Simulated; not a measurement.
# InKCs2F6, r2SCAN: a self-consistent calculation at fixed positions

Program: an electronic-structure code (development build), plane waves with its own PAW datasets. The cell is a known structure type with other elements put in, then strained and with its atoms displaced. It was generated, and needn't be a real material.

## Input

Lengths are in Å, energies in eV and positions fractional. Keys for the starting density, mixing and convergence are left out.

```yaml
crystal:
  lattice:
    - [-0.000381, 4.52772, 4.523018]
    - [4.525501, -8.8e-05, 4.522725]
    - [4.527644, 4.52957, -0.002231]
  atoms:
    - { symbol: In, position: [0.968329, 0.044035, 0.995017] }
    - { symbol: K, position: [0.514139, 0.486282, 0.525236] }
    - { symbol: Cs, position: [0.222389, 0.272693, 0.27201] }
    - { symbol: Cs, position: [0.763821, 0.769115, 0.732643] }
    - { symbol: F, position: [0.201544, 0.227263, 0.765158] }
    - { symbol: F, position: [0.742653, 0.769806, 0.265425] }
    - { symbol: F, position: [0.787878, 0.219743, 0.225142] }
    - { symbol: F, position: [0.259095, 0.793396, 0.758745] }
    - { symbol: F, position: [0.215761, 0.794375, 0.206451] }
    - { symbol: F, position: [0.764215, 0.20416, 0.775068] }
kpoints:
  mp_grid: { grid: [4, 4, 4], shift: [0.0, 0.0, 0.0] }
magnetization:
  spin_polarized: false
scf:
  occupations: { method: gaussian, width: 0.0105 }
  lower_state_search: "off"
hamiltonian:
  pseudopotentials: { kind: paw }
  xc: r2scan
basis:
  ecutwfc: 500
```

## Result

- Free energy: -23395.9722 eV per cell, -2339.5972 eV per atom (its zero depends on the PAW datasets)
- Energy extrapolated to zero smearing: -23395.9722 eV per cell
- Valence electrons: 82
- k-points at the start of the run: 36
- Spin: not polarised

Electrons near each atom are the smooth valence density's integral over a sphere (radii in Å: In 1.40, K 1.40, Cs 1.40, F 0.96). The spheres may overlap, only waves up to 11 Å⁻¹ are summed, and the values aren't ionic charges.

| Atom | Electrons |
|---|---|
| In 1 | 12.20 |
| K 2 | 7.98 |
| Cs 3 | 6.69 |
| Cs 4 | 6.69 |
| F 5 | 6.81 |
| F 6 | 6.72 |
| F 7 | 6.82 |
| F 8 | 6.72 |
| F 9 | 6.74 |
| F 10 | 6.80 |

Long-wave Fourier components of the smooth valence density, as the integral over the cell of the density times exp(-iG·r), in electrons:

| h k l | d, Å | Re | Im |
|---|---|---|---|
| 0 0 1 | 5.229 | 5.93 | 1.66 |
| 1 0 0 | 5.226 | 9.36 | 2.87 |
| 0 1 0 | 5.226 | 11.2 | -3.30 |
| 1 1 1 | 5.226 | 11.0 | 0.70 |
| 1 0 1 | 4.529 | 18.9 | -1.45 |
| 0 1 1 | 4.527 | 19.0 | -1.69 |
| 1 1 0 | 4.524 | 18.8 | -3.67 |
| 1 1 2 | 3.202 | 9.21 | -3.74 |
| 0 1 -1 | 3.201 | 9.35 | -3.56 |
| 1 -1 0 | 3.201 | 8.98 | 6.28 |
| 1 0 -1 | 3.201 | 9.08 | 1.28 |
| 2 1 1 | 3.200 | 9.37 | -8.60 |
| 1 2 1 | 3.199 | 9.98 | -2.18 |
| 1 0 2 | 2.731 | -2.85 | 2.58 |

This state isn't known to be the ground state.
